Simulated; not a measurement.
# BaF8B2, PBEsol with spin-orbit coupling: a self-consistent calculation at fixed positions

Program: an electronic-structure code (development build), plane waves with its own PAW datasets. The cell is strained, with displaced atoms. It was generated, and needn't be a real material.

## Input

Lengths are in Å, energies in eV and positions fractional. Keys for the starting density, mixing and convergence are left out.

```yaml
crystal:
  lattice:
    - [-0.001924, 5.177824, 0.033724]
    - [6.455275, -2.591313, -0.006425]
    - [1.8216, -0.030416, -4.481754]
  atoms:
    - { symbol: Ba, position: [0.993248, 0.006753, 0.014766] }
    - { symbol: F, position: [0.620183, 0.216101, 0.055391] }
    - { symbol: F, position: [0.395747, 0.795182, 0.917417] }
    - { symbol: F, position: [0.771964, 0.543642, 0.153301] }
    - { symbol: F, position: [0.223487, 0.443542, 0.846709] }
    - { symbol: F, position: [0.389162, 0.225705, 0.463983] }
    - { symbol: F, position: [0.153386, 0.771878, 0.522565] }
    - { symbol: F, position: [0.621592, 0.764094, 0.541905] }
    - { symbol: F, position: [0.846769, 0.226446, 0.467513] }
    - { symbol: B, position: [0.648186, 0.287156, 0.316233] }
    - { symbol: B, position: [0.339028, 0.687671, 0.720195] }
kpoints:
  mp_grid: { grid: [4, 3, 4], shift: [0.5, 0.0, 0.0] }
magnetization:
  noncollinear: true
  spin_orbit: true
scf:
  occupations: { method: fermi_dirac }
hamiltonian:
  pseudopotentials: { kind: paw_fr }
  xc: pbesol
basis:
  ecutwfc: 420
```

## Result

- Free energy: -12588.9811 eV per cell, -1144.4528 eV per atom (its zero depends on the PAW datasets)
- Energy extrapolated to zero smearing: -12588.9811 eV per cell
- Valence electrons: 72
- k-points at the start of the run: 24
- Spin: spinor wavefunctions, with every site's spin moment under 0.01 μB

Electrons near each atom are the smooth valence density's integral over a sphere (radii in Å: Ba 1.40, F 0.96, B 1.15). The spheres may overlap, only waves up to 11 Å⁻¹ are summed, and the values aren't ionic charges.

| Atom | Electrons |
|---|---|
| Ba 1 | 7.26 |
| F 2 | 6.77 |
| F 3 | 6.83 |
| F 4 | 6.74 |
| F 5 | 6.78 |
| F 6 | 6.83 |
| F 7 | 6.77 |
| F 8 | 6.75 |
| F 9 | 6.84 |
| B 10 | 5.51 |
| B 11 | 5.16 |

Long-wave Fourier components of the smooth valence density, as its integral over the cell times exp(-iG·r), in electrons:

| h k l | d, Å | Re | Im |
|---|---|---|---|
| 0 1 0 | 5.983 | -0.23 | -0.90 |
| 1 0 0 | 4.759 | -6.06 | 1.10 |
| 1 -1 0 | 4.744 | -6.63 | 0.21 |
| 0 1 1 | 4.485 | -11.5 | -1.21 |
| 0 0 1 | 4.484 | -1.35 | 0.35 |
| 1 -1 -1 | 3.557 | 14.6 | 1.18 |
| 1 0 1 | 3.513 | 14.2 | -0.89 |
| 1 1 0 | 3.166 | 7.35 | -0.41 |
| 1 -2 0 | 3.153 | 5.78 | -0.20 |
| 0 2 1 | 3.078 | 13.6 | 0.07 |
| 0 1 -1 | 3.077 | 5.51 | -0.63 |
| 1 0 -1 | 3.061 | -14.3 | 1.69 |
| 1 -2 -1 | 3.054 | -0.42 | 1.44 |
| 1 1 1 | 3.034 | 0.46 | -1.51 |

This state isn't known to be the ground state.
